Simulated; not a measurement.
# Yb2B2O6, PBE +U: a self-consistent calculation at fixed positions

Program: an electronic-structure code (development build), plane waves with its own PAW datasets. The cell matches entry 7209473 of the Crystallography Open Database, at 0.992 times its volume per atom.

## Input

Lengths are in Å, energies in eV and positions fractional. Keys for the starting density, mixing and convergence are left out.

```yaml
crystal:
  lattice:
    - [2.45402848, 1.41683367, 5.42070505]
    - [-2.45402848, 1.41683367, 5.42070505]
    - [0.0, -2.83366733, 5.42070505]
  atoms:
    - { symbol: Yb, position: [0.0, 0.0, 0.0] }
    - { symbol: Yb, position: [0.5, 0.5, 0.5] }
    - { symbol: B, position: [0.25, 0.25, 0.25] }
    - { symbol: B, position: [0.75, 0.75, 0.75] }
    - { symbol: O, position: [0.5301, 0.25, 0.9699] }
    - { symbol: O, position: [0.9699, 0.5301, 0.25] }
    - { symbol: O, position: [0.25, 0.9699, 0.5301] }
    - { symbol: O, position: [0.4699, 0.75, 0.0301] }
    - { symbol: O, position: [0.0301, 0.4699, 0.75] }
    - { symbol: O, position: [0.75, 0.0301, 0.4699] }
kpoints:
  mp_grid: { grid: [5, 5, 5], shift: [0.0, 0.0, 0.0] }
magnetization:
  spin_polarized: true
scf:
  occupations: { method: tetrahedron }
hamiltonian:
  pseudopotentials: { kind: paw }
  xc: pbe
  hubbard:
    projectors: all-electron-ortho-atomic
    sites: [{ species: Yb, l: f, u: 8.13, j: 0.72 }]
basis:
  ecutwfc: 420
```

## Result

- Free energy: -31318.4460 eV per cell, -3131.8446 eV per atom (its zero depends on the PAW datasets)
- Valence electrons: 90
- k-points at the start of the run: 63 (the crystal's symmetry wasn't imposed)
- Spin: collinear
- Total spin moment of the cell: about 2.0 μB

Electrons near each atom are the smooth valence density's integral over a sphere (radii in Å: Yb 1.40, B 1.15, O 0.95). The spheres may overlap, only waves up to 11 Å⁻¹ are summed, and the values aren't ionic charges. The spin moments are the program's own, from other spheres that don't overlap.

| Atom | Electrons | Spin moment, μB |
|---|---|---|
| Yb 1 | 22.04 | 0.98 |
| Yb 2 | 22.04 | 0.98 |
| B 3 | 5.37 | 0.00 |
| B 4 | 5.37 | 0.00 |
| O 5 | 5.92 | 0.00 |
| O 6 | 5.92 | 0.00 |
| O 7 | 5.92 | 0.00 |
| O 8 | 5.92 | 0.00 |
| O 9 | 5.92 | 0.00 |
| O 10 | 5.92 | 0.00 |

Long-wave Fourier components of the smooth valence density, as its integral over the cell times exp(-iG·r), in electrons:

| h k l | d, Å | Re | Im |
|---|---|---|---|
| 0 1 1 | 3.767 | 27.0 | 0.00 |
| 1 0 1 | 3.767 | 27.0 | 0.00 |
| 1 1 0 | 3.767 | 27.0 | 0.00 |
| 1 2 1 | 2.938 | 39.9 | 0.00 |
| 2 1 1 | 2.938 | 39.9 | 0.00 |
| 1 1 2 | 2.938 | 39.9 | 0.00 |
| 2 2 2 | 2.710 | 2.94 | 0.00 |
| 1 -1 0 | 2.454 | 19.8 | 0.00 |
| 0 1 -1 | 2.454 | 19.8 | 0.00 |
| 1 0 -1 | 2.454 | 19.8 | 0.00 |
| 0 2 1 | 2.236 | -16.5 | 0.00 |
| 2 0 1 | 2.236 | 16.5 | 0.00 |
| 1 2 0 | 2.236 | 16.5 | 0.00 |
| 2 1 0 | 2.236 | -16.5 | 0.00 |

This state isn't known to be the ground state.
